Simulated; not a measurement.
# NiCl2, HSE06: a self-consistent calculation at fixed positions

Program: an electronic-structure code (development build), plane waves with its own PAW datasets. The cell matches entry 5910127 of the Crystallography Open Database, at 1.028 times its volume per atom.

## Input

Lengths are in Å, energies in eV and positions fractional. Keys for the starting density, mixing and convergence are left out.

```yaml
crystal:
  lattice:
    - [6.1857316, 0.0, 0.0]
    - [5.15223006, 3.42313139, 0.0]
    - [5.16651879, 1.55986391, 3.0227743]
  atoms:
    - { symbol: Ni, position: [0.0, 0.0, 0.0] }
    - { symbol: Cl, position: [0.25, 0.25, 0.25] }
    - { symbol: Cl, position: [0.75, 0.75, 0.75] }
kpoints:
  mp_grid: { grid: [4, 4, 4], shift: [0, 0, 0] }
magnetization:
  spin_polarized: false
scf:
  occupations: { method: fermi_dirac }
hamiltonian:
  pseudopotentials: { kind: paw }
  xc: hse06
basis:
  ecutwfc: 420
```

## Result

The hybrid ran on the mesh above. Its free energy and density were then corrected to a 6×6×6 mesh, by adding the change that a PBE run showed between the two meshes.

- Free energy: -7999.0484 eV per cell, -2666.3495 eV per atom (its zero depends on the PAW datasets)
- Valence electrons: 32
- k-points at the start of the run: 24
- Spin: not polarised

Electrons near each atom are the smooth valence density's integral over a sphere (radii in Å: Ni 1.38, Cl 1.28). The spheres may overlap, only waves up to 11 Å⁻¹ are summed, and the values aren't ionic charges.

| Atom | Electrons |
|---|---|
| Ni 1 | 17.04 |
| Cl 2 | 6.18 |
| Cl 3 | 6.18 |

Long-wave Fourier components of the smooth valence density, as the integral over the cell of the density times exp(-iG·r), in electrons:

| h k l | d, Å | Re | Im |
|---|---|---|---|
| 1 1 1 | 5.834 | 16.4 | 0.00 |
| 0 1 0 | 3.042 | 13.5 | 0.00 |
| 1 0 0 | 3.042 | 13.5 | 0.00 |
| 0 0 1 | 3.023 | 13.6 | 0.00 |
| 2 2 2 | 2.917 | 6.65 | 0.00 |
| 1 0 1 | 2.914 | 6.62 | 0.00 |
| 0 1 1 | 2.914 | 6.62 | 0.00 |
| 1 1 0 | 2.894 | 6.66 | 0.00 |
| 1 2 1 | 2.523 | 17.4 | 0.00 |
| 2 1 1 | 2.523 | 17.4 | 0.00 |
| 1 1 2 | 2.514 | 17.6 | 0.00 |
| 2 1 2 | 2.317 | 11.7 | 0.00 |
| 1 2 2 | 2.317 | 11.7 | 0.00 |
| 2 2 1 | 2.305 | 11.6 | 0.00 |

This state isn't known to be the ground state. Spin polarisation was switched off, and a magnetic state may lie much lower.
